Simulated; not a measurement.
# YPd2In, r2SCAN: a self-consistent calculation at fixed positions

Program: an electronic-structure code (development build), plane waves with its own PAW datasets. The cell is a known structure type with other elements put in, then strained and with its atoms displaced. It was generated, and needn't be a real material.

## Input

Lengths are in Å, energies in eV and positions fractional. Keys for the starting density, mixing and convergence are left out.

```yaml
crystal:
  lattice:
    - [-0.002752, 3.383258, 3.385498]
    - [3.393767, -0.017447, 3.400193]
    - [3.389053, 3.39324, -0.012733]
  atoms:
    - { symbol: "Y", position: [0.464019, 0.482818, 0.521558] }
    - { symbol: Pd, position: [0.224492, 0.266703, 0.213392] }
    - { symbol: Pd, position: [0.781319, 0.730979, 0.765674] }
    - { symbol: In, position: [0.985539, 0.953526, 0.031114] }
kpoints:
  mp_grid: { grid: [5, 5, 5], shift: [0.5, 0.5, 0.5] }
magnetization:
  spin_polarized: false
scf:
  occupations: { method: fermi_dirac }
  lower_state_search: "off"
hamiltonian:
  pseudopotentials: { kind: paw }
  xc: r2scan
basis:
  ecutwfc: 500
```

## Result

- Free energy: -23446.2743 eV per cell, -5861.5686 eV per atom (its zero depends on the PAW datasets)
- Energy extrapolated to zero smearing: -23446.2438 eV per cell
- Valence electrons: 60
- k-points at the start of the run: 63
- Spin: not polarised

Electrons near each atom are the smooth valence density's integral over a sphere (radii in Å: Y 1.40, Pd 1.40, In 1.40). The spheres may overlap, only waves up to 11 Å⁻¹ are summed, and the values aren't ionic charges.

| Atom | Electrons |
|---|---|
| Y 1 | 8.93 |
| Pd 2 | 17.36 |
| Pd 3 | 17.36 |
| In 4 | 11.55 |

Long-wave Fourier components of the smooth valence density, as the integral over the cell of the density times exp(-iG·r), in electrons:

| h k l | d, Å | Re | Im |
|---|---|---|---|
| 0 1 0 | 3.936 | -1.04 | 1.90 |
| 0 0 1 | 3.929 | 6.88 | -0.57 |
| 1 0 0 | 3.913 | 7.52 | -0.78 |
| 1 1 1 | 3.909 | -3.95 | 0.02 |
| 1 1 0 | 3.399 | -12.1 | 5.41 |
| 1 0 1 | 3.397 | -9.80 | -1.48 |
| 0 1 1 | 3.393 | -11.2 | -1.23 |
| 0 1 -1 | 2.413 | 27.3 | 2.68 |
| 1 -1 0 | 2.403 | 27.8 | -1.21 |
| 1 2 1 | 2.402 | 27.7 | 5.09 |
| 1 0 -1 | 2.401 | 28.1 | 1.45 |
| 1 1 2 | 2.398 | 27.1 | 2.28 |
| 2 1 1 | 2.393 | 26.5 | 3.84 |
| 1 2 0 | 2.054 | 1.80 | 1.77 |

This state isn't known to be the ground state.
